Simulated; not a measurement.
# IrTi, a composed functional: a self-consistent calculation at fixed positions

Program: an electronic-structure code (development build), plane waves with its own PAW datasets. The cell matches entry 1523519 of the Crystallography Open Database, at 0.990 times its volume per atom.

## Input

Lengths are in Å, energies in eV and positions fractional. Keys for the starting density, mixing and convergence are left out.

```yaml
crystal:
  lattice:
    - [2.91476678, 0.0, 0.0]
    - [0.0, 2.91476678, 0.0]
    - [0.0, 0.0, 3.43394404]
  atoms:
    - { symbol: Ir, position: [0.0, 0.0, 0.0], spin: 1.0 }
    - { symbol: Ti, position: [0.5, 0.5, 0.5], spin: -1.0 }
kpoints:
  mp_grid: { grid: [6, 6, 5], shift: [0, 0, 0] }
magnetization:
  spin_polarized: true
scf:
  occupations: { method: gaussian, width: 0.0826 }
hamiltonian:
  pseudopotentials: { kind: paw }
  xc:
    exchange: hjs_pbesol
    correlation: pbesol
    exx: { coeff: 0.214, omega: 0.198 }
basis:
  ecutwfc: 420
```

## Result

- Free energy: -14312.1819 eV per cell, -7156.0909 eV per atom (its zero depends on the PAW datasets)
- Energy extrapolated to zero smearing: -14312.1807 eV per cell
- Valence electrons: 29
- k-points at the start of the run: 30
- Spin: collinear
- Total spin moment of the cell: about -0.1 μB

Electrons near each atom are the smooth valence density's integral over a sphere (radii in Å: Ir 1.40, Ti 1.40). The spheres may overlap, only waves up to 11 Å⁻¹ are summed, and the values aren't ionic charges. The spin moments are the program's own, from other spheres that don't overlap.

| Atom | Electrons | Spin moment, μB |
|---|---|---|
| Ir 1 | 16.20 | 0.02 |
| Ti 2 | 11.19 | -0.13 |

Long-wave Fourier components of the smooth valence density, as its integral over the cell times exp(-iG·r), in electrons:

| h k l | d, Å | Re | Im |
|---|---|---|---|
| 0 0 1 | 3.434 | 3.19 | 0.00 |
| 0 1 0 | 2.915 | 2.64 | 0.00 |
| 1 0 0 | 2.915 | 2.64 | 0.00 |
| 0 1 1 | 2.222 | 12.1 | 0.00 |
| 0 1 -1 | 2.222 | 12.1 | 0.00 |
| 1 0 1 | 2.222 | 12.1 | 0.00 |
| 1 0 -1 | 2.222 | 12.1 | 0.00 |
| 1 1 0 | 2.061 | 10.9 | 0.00 |
| 1 -1 0 | 2.061 | 10.9 | 0.00 |
| 1 1 1 | 1.767 | 0.36 | 0.00 |
| 1 1 -1 | 1.767 | 0.36 | 0.00 |
| 1 -1 1 | 1.767 | 0.36 | 0.00 |
| 1 -1 -1 | 1.767 | 0.36 | 0.00 |
| 0 0 2 | 1.717 | 7.73 | 0.00 |

This state isn't known to be the ground state.
